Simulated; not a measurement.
# Cl6LiTe4, r2SCAN: a self-consistent calculation at fixed positions

Program: an electronic-structure code (development build), plane waves with its own PAW datasets. The cell is a known structure type with other elements put in, at an estimated volume. It was generated, and needn't be a real material.

## Input

Lengths are in Å, energies in eV and positions fractional. Keys for the starting density, mixing and convergence are left out.

```yaml
crystal:
  lattice:
    - [6.666801, 0.0, 0.0]
    - [0.616325, 6.694577, 0.0]
    - [1.913675, 1.979015, 7.247795]
  atoms:
    - { symbol: Cl, position: [0.1227, 0.6477, 0.1084] }
    - { symbol: Cl, position: [0.8773, 0.3523, 0.8916] }
    - { symbol: Li, position: [0.0, 0.0, 0.0] }
    - { symbol: Cl, position: [0.2157, 0.0229, 0.6954] }
    - { symbol: Cl, position: [0.7843, 0.9771, 0.3046] }
    - { symbol: Cl, position: [0.27, 0.127, 0.0884] }
    - { symbol: Cl, position: [0.73, 0.873, 0.9116] }
    - { symbol: Te, position: [0.50408, 0.4202, 0.28775] }
    - { symbol: Te, position: [0.49592, 0.5798, 0.71225] }
    - { symbol: Te, position: [0.27738, 0.68076, 0.45809] }
    - { symbol: Te, position: [0.72262, 0.31924, 0.54191] }
kpoints:
  mp_grid: { grid: [3, 3, 3], shift: [0.0, 0.5, 0.0] }
magnetization:
  spin_polarized: false
scf:
  occupations: { method: fermi_dirac }
  lower_state_search: "off"
hamiltonian:
  pseudopotentials: { kind: paw }
  xc: r2scan
basis:
  ecutwfc: 500
```

## Result

- Free energy: -34689.1153 eV per cell, -3153.5559 eV per atom (its zero depends on the PAW datasets)
- Energy extrapolated to zero smearing: -34688.9063 eV per cell
- Valence electrons: 109
- k-points at the start of the run: 14
- Spin: not polarised

Electrons near each atom are the smooth valence density's integral over a sphere (radii in Å: Cl 1.28, Li 1.40, Te 1.40). The spheres may overlap, only waves up to 11 Å⁻¹ are summed, and the values aren't ionic charges.

| Atom | Electrons |
|---|---|
| Cl 1 | 6.09 |
| Cl 2 | 6.09 |
| Li 3 | 3.04 |
| Cl 4 | 6.09 |
| Cl 5 | 6.09 |
| Cl 6 | 6.03 |
| Cl 7 | 6.03 |
| Te 8 | 13.96 |
| Te 9 | 13.96 |
| Te 10 | 13.98 |
| Te 11 | 13.98 |

Long-wave Fourier components of the smooth valence density, as its integral over the cell times exp(-iG·r), in electrons:

| h k l | d, Å | Re | Im |
|---|---|---|---|
| 0 0 1 | 7.248 | -15.2 | 0.00 |
| 1 0 0 | 6.458 | -19.9 | 0.00 |
| 0 1 0 | 6.458 | -20.0 | 0.00 |
| 0 1 1 | 5.611 | 13.2 | 0.00 |
| 1 0 1 | 5.495 | 10.8 | 0.00 |
| 1 1 1 | 4.733 | -6.46 | 0.00 |
| 1 1 0 | 4.625 | 41.2 | 0.00 |
| 1 -1 0 | 4.511 | 3.18 | 0.00 |
| 1 0 -1 | 4.348 | 21.6 | 0.00 |
| 0 1 -1 | 4.293 | 17.4 | 0.00 |
| 1 -1 -1 | 3.869 | 15.7 | 0.00 |
| 1 -1 1 | 3.792 | 7.56 | 0.00 |
| 0 0 2 | 3.624 | 0.52 | 0.00 |
| 0 1 2 | 3.590 | 1.11 | 0.00 |

This state isn't known to be the ground state.
